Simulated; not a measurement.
# PdH3Eu, PBE: a self-consistent calculation at fixed positions

Program: an electronic-structure code (development build), plane waves with its own PAW datasets. The cell is strained, with displaced atoms. It was generated, and needn't be a real material.

## Input

Lengths are in Å, energies in eV and positions fractional. Keys for the starting density, mixing and convergence are left out.

```yaml
crystal:
  lattice:
    - [3.814085, -0.014034, 0.031379]
    - [-0.014034, 3.920825, -0.02484]
    - [0.031379, -0.02484, 3.975838]
  atoms:
    - { symbol: Pd, position: [0.997392, 0.018175, 0.997091] }
    - { symbol: H, position: [0.533481, 0.027365, 0.020708] }
    - { symbol: H, position: [0.008816, 0.504943, 0.040022] }
    - { symbol: H, position: [0.003012, 0.028281, 0.566716] }
    - { symbol: Eu, position: [0.510637, 0.484038, 0.516096] }
kpoints:
  mp_grid: { grid: [5, 5, 5], shift: [0.0, 0.0, 0.5] }
magnetization:
  spin_polarized: false
scf:
  occupations: { method: fermi_dirac }
  lower_state_search: "off"
hamiltonian:
  pseudopotentials: { kind: paw }
  xc: pbe
basis:
  ecutwfc: 420
```

## Result

- Free energy: -15782.5648 eV per cell, -3156.5130 eV per atom (its zero depends on the PAW datasets)
- Energy extrapolated to zero smearing: -15782.1415 eV per cell
- Valence electrons: 38
- k-points at the start of the run: 63
- Spin: not polarised

Electrons near each atom are the smooth valence density's integral over a sphere (radii in Å: Pd 1.40, H 0.66, Eu 1.40). The spheres may overlap, only waves up to 11 Å⁻¹ are summed, and the values aren't ionic charges.

| Atom | Electrons |
|---|---|
| Pd 1 | 17.45 |
| H 2 | 0.64 |
| H 3 | 0.61 |
| H 4 | 0.65 |
| Eu 5 | 14.69 |

Long-wave Fourier components of the smooth valence density, as its integral over the cell times exp(-iG·r), in electrons:

| h k l | d, Å | Re | Im |
|---|---|---|---|
| 0 0 1 | 3.975 | 2.98 | 1.48 |
| 0 1 0 | 3.921 | 2.83 | -3.04 |
| 1 0 0 | 3.814 | 2.94 | 1.11 |
| 0 1 -1 | 2.809 | 19.2 | 0.02 |
| 1 0 1 | 2.774 | 19.2 | -0.81 |
| 0 1 1 | 2.774 | 19.3 | -0.68 |
| 1 -1 0 | 2.743 | 18.8 | 0.08 |
| 1 0 -1 | 2.730 | 19.0 | 0.20 |
| 1 1 0 | 2.724 | 18.9 | -0.58 |
| 1 -1 1 | 2.280 | 0.23 | 3.62 |
| 1 1 1 | 2.250 | 0.21 | 0.53 |
| 1 1 -1 | 2.244 | 0.07 | -2.03 |
| 1 -1 -1 | 2.237 | 0.09 | 0.99 |
| 0 0 2 | 1.988 | 14.1 | -1.51 |

This state isn't known to be the ground state.
